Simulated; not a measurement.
# N2Br2Pt2, r2SCAN: a self-consistent calculation at fixed positions

Program: an electronic-structure code (development build), plane waves with its own PAW datasets. The cell is a known structure type with other elements put in, at an estimated volume. It was generated, and needn't be a real material.

## Input

Lengths are in Å, energies in eV and positions fractional. Keys for the starting density, mixing and convergence are left out.

```yaml
crystal:
  lattice:
    - [3.715436, 0.0, 0.0]
    - [0.0, 3.715436, 0.0]
    - [0.0, 0.0, 7.132293]
  atoms:
    - { symbol: "N", position: [0.0, 0.5, 0.1789] }
    - { symbol: "N", position: [0.5, 0.0, 0.8211] }
    - { symbol: Br, position: [0.0, 0.5, 0.6183] }
    - { symbol: Br, position: [0.5, 0.0, 0.3817] }
    - { symbol: Pt, position: [0.0, 0.0, 0.0] }
    - { symbol: Pt, position: [0.5, 0.5, 0.0] }
kpoints:
  mp_grid: { grid: [5, 5, 3], shift: [0.0, 0.0, 0.5] }
magnetization:
  spin_polarized: false
scf:
  occupations: { method: cold, width: 0.2212 }
  lower_state_search: "off"
hamiltonian:
  pseudopotentials: { kind: paw }
  xc: r2scan
basis:
  ecutwfc: 500
```

## Result

- Free energy: -31420.2586 eV per cell, -5236.7098 eV per atom (its zero depends on the PAW datasets)
- Energy extrapolated to zero smearing: -31420.2579 eV per cell
- Valence electrons: 60
- k-points at the start of the run: 12
- Spin: not polarised

Electrons near each atom are the smooth valence density's integral over a sphere (radii in Å: N 1.02, Br 1.40, Pt 1.40). The spheres may overlap, only waves up to 11 Å⁻¹ are summed, and the values aren't ionic charges.

| Atom | Electrons |
|---|---|
| N 1 | 4.45 |
| N 2 | 4.45 |
| Br 3 | 5.91 |
| Br 4 | 5.91 |
| Pt 5 | 17.07 |
| Pt 6 | 17.07 |

Long-wave Fourier components of the smooth valence density, as its integral over the cell times exp(-iG·r), in electrons:

| h k l | d, Å | Re | Im |
|---|---|---|---|
| 0 0 1 | 7.132 | 27.5 | 0.00 |
| 0 0 2 | 3.566 | 20.6 | 0.00 |
| 0 1 1 | 3.295 | 0.00 | 1.78 |
| 0 1 -1 | 3.295 | 0.00 | -1.78 |
| 1 0 1 | 3.295 | 0.00 | -1.78 |
| 1 0 -1 | 3.295 | 0.00 | 1.78 |
| 1 1 0 | 2.627 | 8.95 | 0.00 |
| 1 -1 0 | 2.627 | 8.95 | 0.00 |
| 0 1 2 | 2.573 | 0.00 | 8.27 |
| 0 1 -2 | 2.573 | 0.00 | -8.27 |
| 1 0 2 | 2.573 | 0.00 | -8.27 |
| 1 0 -2 | 2.573 | 0.00 | 8.27 |
| 1 1 1 | 2.465 | 17.8 | 0.00 |
| 1 1 -1 | 2.465 | 17.8 | 0.00 |

This state isn't known to be the ground state.
